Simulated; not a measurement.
# Ce4Co2Ge6, a composed functional: a self-consistent calculation at fixed positions

Program: an electronic-structure code (development build), plane waves with its own PAW datasets. The cell is a known structure type with other elements put in, at an estimated volume. It was generated, and needn't be a real material.

## Input

Lengths are in Å, energies in eV and positions fractional. Keys for the starting density, mixing and convergence are left out.

```yaml
crystal:
  lattice:
    - [8.181757, 0.0, 0.0]
    - [-4.090878, 7.08561, 0.0]
    - [0.0, 0.0, 4.23727]
  atoms:
    - { symbol: Ce, position: [0.0, 0.0, 0.0] }
    - { symbol: Ce, position: [0.5, 0.0, 0.0] }
    - { symbol: Ce, position: [0.5, 0.5, 0.0] }
    - { symbol: Ce, position: [0.0, 0.5, 0.0] }
    - { symbol: Co, position: [0.3333, 0.6667, 0.5] }
    - { symbol: Co, position: [0.6666, 0.3333, 0.5] }
    - { symbol: Ge, position: [0.1702, 0.3403, 0.5] }
    - { symbol: Ge, position: [0.8299, 0.1702, 0.5] }
    - { symbol: Ge, position: [0.6597, 0.8299, 0.5] }
    - { symbol: Ge, position: [0.8298, 0.6597, 0.5] }
    - { symbol: Ge, position: [0.1701, 0.8298, 0.5] }
    - { symbol: Ge, position: [0.3403, 0.1701, 0.5] }
kpoints:
  mp_grid: { grid: [3, 3, 4], shift: [0.0, 0.0, 0.0] }
magnetization:
  spin_polarized: false
scf:
  occupations: { method: fermi_dirac, width: 0.0465 }
  lower_state_search: "off"
hamiltonian:
  pseudopotentials: { kind: paw }
  xc: { exchange: { b88: 0.59, slater: 0.41 }, correlation: lda }
basis:
  ecutwfc: 420
```

## Result

- Free energy: -62213.0509 eV per cell, -5184.4209 eV per atom (its zero depends on the PAW datasets)
- Energy extrapolated to zero smearing: -62212.9702 eV per cell
- Valence electrons: 166
- k-points at the start of the run: 15
- Spin: not polarised

Electrons near each atom are the smooth valence density's integral over a sphere (radii in Å: Ce 1.40, Co 1.39, Ge 1.40). The spheres may overlap, only waves up to 11 Å⁻¹ are summed, and the values aren't ionic charges.

| Atom | Electrons |
|---|---|
| Ce 1 | 9.48 |
| Ce 2 | 9.44 |
| Ce 3 | 9.44 |
| Ce 4 | 9.44 |
| Co 5 | 16.86 |
| Co 6 | 16.86 |
| Ge 7 | 13.29 |
| Ge 8 | 13.29 |
| Ge 9 | 13.29 |
| Ge 10 | 13.29 |
| Ge 11 | 13.30 |
| Ge 12 | 13.30 |

Long-wave Fourier components of the smooth valence density, as its integral over the cell times exp(-iG·r), in electrons:

| h k l | d, Å | Re | Im |
|---|---|---|---|
| 0 1 0 | 7.086 | -5.07 | 0.00 |
| 1 0 0 | 7.086 | -5.08 | -0.01 |
| 1 -1 0 | 7.086 | -5.08 | -0.01 |
| 0 0 1 | 4.237 | -68.8 | 0.00 |
| 1 1 0 | 4.091 | 6.37 | 0.01 |
| 1 -2 0 | 4.091 | 6.37 | 0.01 |
| 2 -1 0 | 4.091 | 6.37 | 0.02 |
| 0 1 1 | 3.637 | 4.79 | 0.00 |
| 0 1 -1 | 3.637 | 4.79 | 0.00 |
| 1 0 1 | 3.637 | 4.79 | 0.00 |
| 1 0 -1 | 3.637 | 4.79 | 0.00 |
| 1 -1 1 | 3.637 | 4.79 | 0.00 |
| 1 -1 -1 | 3.637 | 4.79 | 0.00 |
| 0 2 0 | 3.543 | -22.1 | 0.00 |

This state isn't known to be the ground state.
